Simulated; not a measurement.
# CdCo4NYbIn5, PBE: a self-consistent calculation at fixed positions

Program: an electronic-structure code (development build), plane waves with its own PAW datasets. The cell is a stack of two films. It was generated, and needn't be a real material.

## Input

Lengths are in Å, energies in eV and positions fractional. Keys for the starting density, mixing and convergence are left out.

```yaml
crystal:
  lattice:
    - [5.028491, 0.00493, -0.001458]
    - [-0.004145, -4.182575, -0.007716]
    - [-0.003029, 0.019066, 10.8792]
  atoms:
    - { symbol: Cd, position: [0.129309, 0.904933, 0.199153] }
    - { symbol: Co, position: [0.621058, 0.920371, 0.186068] }
    - { symbol: Co, position: [0.3989, 0.38882, 0.068258] }
    - { symbol: Co, position: [0.875907, 0.432839, 0.062093] }
    - { symbol: "N", position: [0.628028, 0.452805, 0.187738] }
    - { symbol: Yb, position: [0.044162, 0.870129, 0.89048] }
    - { symbol: In, position: [0.567302, 0.3815, 0.888421] }
    - { symbol: In, position: [0.050001, 0.332873, 0.406319] }
    - { symbol: In, position: [0.549578, 0.860568, 0.399755] }
    - { symbol: In, position: [0.069115, 0.347738, 0.668713] }
    - { symbol: In, position: [0.567195, 0.857612, 0.667848] }
    - { symbol: Co, position: [0.043803, 0.832616, 0.527382] }
kpoints:
  mp_grid: { grid: [4, 4, 2], shift: [0.0, 0.5, 0.0] }
magnetization:
  spin_polarized: false
scf:
  occupations: { method: fermi_dirac, width: 0.0103 }
  lower_state_search: "off"
hamiltonian:
  pseudopotentials: { kind: paw }
  xc: pbe
basis:
  ecutwfc: 420
```

## Result

- Free energy: -70923.9629 eV per cell, -5910.3302 eV per atom (its zero depends on the PAW datasets)
- Energy extrapolated to zero smearing: -70923.9601 eV per cell
- Valence electrons: 182
- k-points at the start of the run: 16
- Spin: not polarised

Electrons near each atom are the smooth valence density's integral over a sphere (radii in Å: Cd 1.40, Co 1.39, N 1.02, Yb 1.40, In 1.40). The spheres may overlap, only waves up to 11 Å⁻¹ are summed, and the values aren't ionic charges.

| Atom | Electrons |
|---|---|
| Cd 1 | 18.86 |
| Co 2 | 16.90 |
| Co 3 | 17.42 |
| Co 4 | 16.99 |
| N 5 | 4.90 |
| Yb 6 | 22.05 |
| In 7 | 11.86 |
| In 8 | 11.59 |
| In 9 | 11.54 |
| In 10 | 11.59 |
| In 11 | 11.43 |
| Co 12 | 16.73 |

Long-wave Fourier components of the smooth valence density, as its integral over the cell times exp(-iG·r), in electrons:

| h k l | d, Å | Re | Im |
|---|---|---|---|
| 0 0 1 | 10.879 | 23.4 | -18.4 |
| 0 0 2 | 5.440 | 9.89 | -19.4 |
| 1 0 0 | 5.029 | 21.2 | -2.82 |
| 1 0 -1 | 4.566 | -12.0 | -5.72 |
| 1 0 1 | 4.564 | -6.51 | 17.7 |
| 0 1 0 | 4.183 | 13.0 | 18.4 |
| 0 1 -1 | 3.909 | -18.6 | -7.61 |
| 0 1 1 | 3.899 | -16.8 | -20.4 |
| 1 0 -2 | 3.693 | 12.7 | -11.2 |
| 1 0 2 | 3.691 | 18.2 | 6.70 |
| 0 0 3 | 3.626 | -22.4 | 2.22 |
| 0 1 -2 | 3.321 | -18.8 | -15.2 |
| 0 1 2 | 3.310 | -27.3 | -0.31 |
| 1 -1 0 | 3.219 | 6.73 | -14.3 |

This state isn't known to be the ground state.
